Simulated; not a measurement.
# NBiPt3, PBEsol: a self-consistent calculation at fixed positions

Program: an electronic-structure code (development build), plane waves with its own PAW datasets. The cell is a known structure type with other elements put in, at an estimated volume. It was generated, and needn't be a real material.

## Input

Lengths are in Å, energies in eV and positions fractional. Keys for the starting density, mixing and convergence are left out.

```yaml
crystal:
  lattice:
    - [4.364615, 0.0, 0.0]
    - [0.0, 4.364615, 0.0]
    - [0.0, 0.0, 4.364615]
  atoms:
    - { symbol: "N", position: [0.5, 0.5, 0.5] }
    - { symbol: Bi, position: [0.0, 0.0, 0.0] }
    - { symbol: Pt, position: [0.0, 0.5, 0.5] }
    - { symbol: Pt, position: [0.5, 0.0, 0.5] }
    - { symbol: Pt, position: [0.5, 0.5, 0.0] }
kpoints:
  mp_grid: { grid: [4, 4, 4], shift: [0.5, 0.5, 0.5] }
magnetization:
  spin_polarized: false
scf:
  occupations: { method: fermi_dirac }
  lower_state_search: "off"
hamiltonian:
  pseudopotentials: { kind: paw }
  xc: pbesol
basis:
  ecutwfc: 420
```

## Result

- Free energy: -49769.5718 eV per cell, -9953.9144 eV per atom (its zero depends on the PAW datasets)
- Energy extrapolated to zero smearing: -49769.5342 eV per cell
- Valence electrons: 74
- k-points at the start of the run: 4
- Spin: not polarised

Electrons near each atom are the smooth valence density's integral over a sphere (radii in Å: N 1.02, Bi 1.40, Pt 1.40). The spheres may overlap, only waves up to 11 Å⁻¹ are summed, and the values aren't ionic charges.

| Atom | Electrons |
|---|---|
| N 1 | 4.83 |
| Bi 2 | 12.71 |
| Pt 3 | 16.95 |
| Pt 4 | 16.95 |
| Pt 5 | 16.95 |

Long-wave Fourier components of the smooth valence density, as its integral over the cell times exp(-iG·r), in electrons:

| h k l | d, Å | Re | Im |
|---|---|---|---|
| 0 0 1 | 4.365 | -7.34 | 0.00 |
| 0 1 0 | 4.365 | -7.34 | 0.00 |
| 1 0 0 | 4.365 | -7.34 | 0.00 |
| 0 1 1 | 3.086 | 0.17 | 0.00 |
| 0 1 -1 | 3.086 | 0.17 | 0.00 |
| 1 0 1 | 3.086 | 0.17 | 0.00 |
| 1 0 -1 | 3.086 | 0.17 | 0.00 |
| 1 1 0 | 3.086 | 0.17 | 0.00 |
| 1 -1 0 | 3.086 | 0.17 | 0.00 |
| 1 1 1 | 2.520 | 30.6 | 0.00 |
| 1 1 -1 | 2.520 | 30.6 | 0.00 |
| 1 -1 1 | 2.520 | 30.6 | 0.00 |
| 1 -1 -1 | 2.520 | 30.6 | 0.00 |
| 0 0 2 | 2.182 | 29.5 | 0.00 |

This state isn't known to be the ground state.
